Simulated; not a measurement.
# Cs2Lu2Zn2Se6, PBE: a self-consistent calculation at fixed positions

Program: an electronic-structure code (development build), plane waves with its own PAW datasets. The cell is a known structure type with other elements put in, then strained and with its atoms displaced. It was generated, and needn't be a real material.

## Input

Lengths are in Å, energies in eV and positions fractional. Keys for the starting density, mixing and convergence are left out.

```yaml
crystal:
  lattice:
    - [4.140156, -0.030216, 0.063769]
    - [2.127217, -7.842739, 0.021954]
    - [-0.168417, -0.013869, -10.663483]
  atoms:
    - { symbol: Cs, position: [0.690152, 0.513109, 0.762592] }
    - { symbol: Cs, position: [0.243479, 0.472698, 0.244457] }
    - { symbol: Lu, position: [0.992274, 0.000992, 0.99305] }
    - { symbol: Lu, position: [0.989996, 0.025561, 0.487676] }
    - { symbol: Zn, position: [0.437971, 0.078311, 0.751298] }
    - { symbol: Zn, position: [0.517639, 0.945855, 0.242016] }
    - { symbol: Se, position: [0.360746, 0.241487, 0.928548] }
    - { symbol: Se, position: [0.633245, 0.750158, 0.440735] }
    - { symbol: Se, position: [0.63648, 0.752736, 0.081702] }
    - { symbol: Se, position: [0.338616, 0.254263, 0.556712] }
    - { symbol: Se, position: [0.04398, 0.881448, 0.757038] }
    - { symbol: Se, position: [0.986929, 0.103493, 0.257885] }
kpoints:
  mp_grid: { grid: [5, 3, 2], shift: [0.0, 0.5, 0.5] }
magnetization:
  spin_polarized: false
scf:
  occupations: { method: fermi_dirac }
  lower_state_search: "off"
hamiltonian:
  pseudopotentials: { kind: paw }
  xc: pbe
basis:
  ecutwfc: 420
```

## Result

- Free energy: -80274.0198 eV per cell, -6689.5016 eV per atom (its zero depends on the PAW datasets)
- Energy extrapolated to zero smearing: -80274.0197 eV per cell
- Valence electrons: 188
- k-points at the start of the run: 15
- Spin: not polarised

Electrons near each atom are the smooth valence density's integral over a sphere (radii in Å: Cs 1.40, Lu 1.40, Zn 1.40, Se 1.40). The spheres may overlap, only waves up to 11 Å⁻¹ are summed, and the values aren't ionic charges.

| Atom | Electrons |
|---|---|
| Cs 1 | 6.70 |
| Cs 2 | 6.71 |
| Lu 3 | 22.76 |
| Lu 4 | 22.83 |
| Zn 5 | 11.42 |
| Zn 6 | 11.57 |
| Se 7 | 15.16 |
| Se 8 | 14.99 |
| Se 9 | 15.12 |
| Se 10 | 15.10 |
| Se 11 | 15.13 |
| Se 12 | 15.34 |

Long-wave Fourier components of the smooth valence density, as its integral over the cell times exp(-iG·r), in electrons:

| h k l | d, Å | Re | Im |
|---|---|---|---|
| 0 0 1 | 10.660 | -0.01 | -1.93 |
| 0 1 0 | 7.827 | 75.5 | -4.82 |
| 0 1 1 | 6.318 | 13.4 | 1.85 |
| 0 1 -1 | 6.300 | -10.7 | 6.28 |
| 0 0 2 | 5.330 | 19.0 | 6.86 |
| 0 1 2 | 4.411 | 17.3 | 2.11 |
| 0 1 -2 | 4.399 | 7.68 | -10.3 |
| 1 1 0 | 4.015 | 2.63 | -5.38 |
| 1 0 0 | 3.986 | 12.4 | -4.67 |
| 0 2 0 | 3.913 | 13.1 | -7.31 |
| 1 1 -1 | 3.795 | 20.4 | 2.04 |
| 1 0 -1 | 3.772 | -17.5 | 1.57 |
| 1 1 1 | 3.722 | -19.0 | 6.08 |
| 1 0 1 | 3.697 | 15.4 | -0.33 |

This state isn't known to be the ground state.
